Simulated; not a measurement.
# Nd2P2O8, a composed functional: a self-consistent calculation at fixed positions

Program: an electronic-structure code (development build), plane waves with its own PAW datasets. The cell is a known structure type with other elements put in, at an estimated volume. It was generated, and needn't be a real material.

## Input

Lengths are in Å, energies in eV and positions fractional. Keys for the starting density, mixing and convergence are left out.

```yaml
crystal:
  lattice:
    - [-3.47521214, 3.47521214, 3.05093534]
    - [3.47521214, -3.47521214, 3.05093534]
    - [3.47521214, 3.47521214, -3.05093534]
  atoms:
    - { symbol: Nd, position: [0.875, 0.125, 0.75] }
    - { symbol: Nd, position: [0.125, 0.875, 0.25] }
    - { symbol: P, position: [0.625, 0.375, 0.25] }
    - { symbol: P, position: [0.375, 0.625, 0.75] }
    - { symbol: O, position: [0.6447, 0.2175, 0.4272] }
    - { symbol: O, position: [0.2175, 0.2903, 0.5728] }
    - { symbol: O, position: [0.2903, 0.2175, 0.0728] }
    - { symbol: O, position: [0.2175, 0.6447, 0.9272] }
    - { symbol: O, position: [0.3553, 0.7825, 0.5728] }
    - { symbol: O, position: [0.7825, 0.3553, 0.0728] }
    - { symbol: O, position: [0.7097, 0.7825, 0.9272] }
    - { symbol: O, position: [0.7825, 0.7097, 0.4272] }
kpoints:
  mp_grid: { grid: [4, 4, 4], shift: [0.0, 0.0, 0.0] }
magnetization:
  spin_polarized: false
scf:
  occupations: { method: fermi_dirac, width: 0.0111 }
  lower_state_search: "off"
hamiltonian:
  pseudopotentials: { kind: paw }
  xc: { exchange: rpbe, correlation: vwn5 }
basis:
  ecutwfc: 420
```

## Result

- Free energy: -20996.9143 eV per cell, -1749.7429 eV per atom (its zero depends on the PAW datasets)
- Energy extrapolated to zero smearing: -20996.9036 eV per cell
- Valence electrons: 86
- k-points at the start of the run: 13
- Spin: not polarised

Electrons near each atom are the smooth valence density's integral over a sphere (radii in Å: Nd 1.40, P 1.39, O 0.95). The spheres may overlap, only waves up to 11 Å⁻¹ are summed, and the values aren't ionic charges.

| Atom | Electrons |
|---|---|
| Nd 1 | 11.63 |
| Nd 2 | 11.63 |
| P 3 | 9.32 |
| P 4 | 9.32 |
| O 5 | 5.96 |
| O 6 | 5.96 |
| O 7 | 5.96 |
| O 8 | 5.96 |
| O 9 | 5.96 |
| O 10 | 5.96 |
| O 11 | 5.96 |
| O 12 | 5.96 |

Long-wave Fourier components of the smooth valence density, as the integral over the cell of the density times exp(-iG·r), in electrons:

| h k l | d, Å | Re | Im |
|---|---|---|---|
| 0 1 0 | 4.585 | 4.59 | 0.00 |
| 0 1 -1 | 4.585 | -4.59 | 0.00 |
| 1 0 0 | 4.585 | 4.59 | 0.00 |
| 1 0 -1 | 4.585 | 4.59 | 0.00 |
| 1 -1 -1 | 3.475 | 27.1 | 0.00 |
| 1 -1 1 | 3.475 | -27.1 | 0.00 |
| 0 1 1 | 2.770 | -2.92 | 0.00 |
| 0 1 -2 | 2.770 | 2.92 | 0.00 |
| 1 0 1 | 2.770 | 2.92 | 0.00 |
| 1 0 -2 | 2.770 | 2.92 | 0.00 |
| 1 -2 0 | 2.770 | 2.92 | 0.00 |
| 1 -2 1 | 2.770 | 2.92 | 0.00 |
| 2 -1 0 | 2.770 | 2.92 | 0.00 |
| 2 -1 -1 | 2.770 | -2.92 | 0.00 |

A later search on this cell and these settings reached a state 14 meV per atom lower, so the state above isn't the ground state. Spin polarisation was switched off, and a magnetic state may lie much lower.
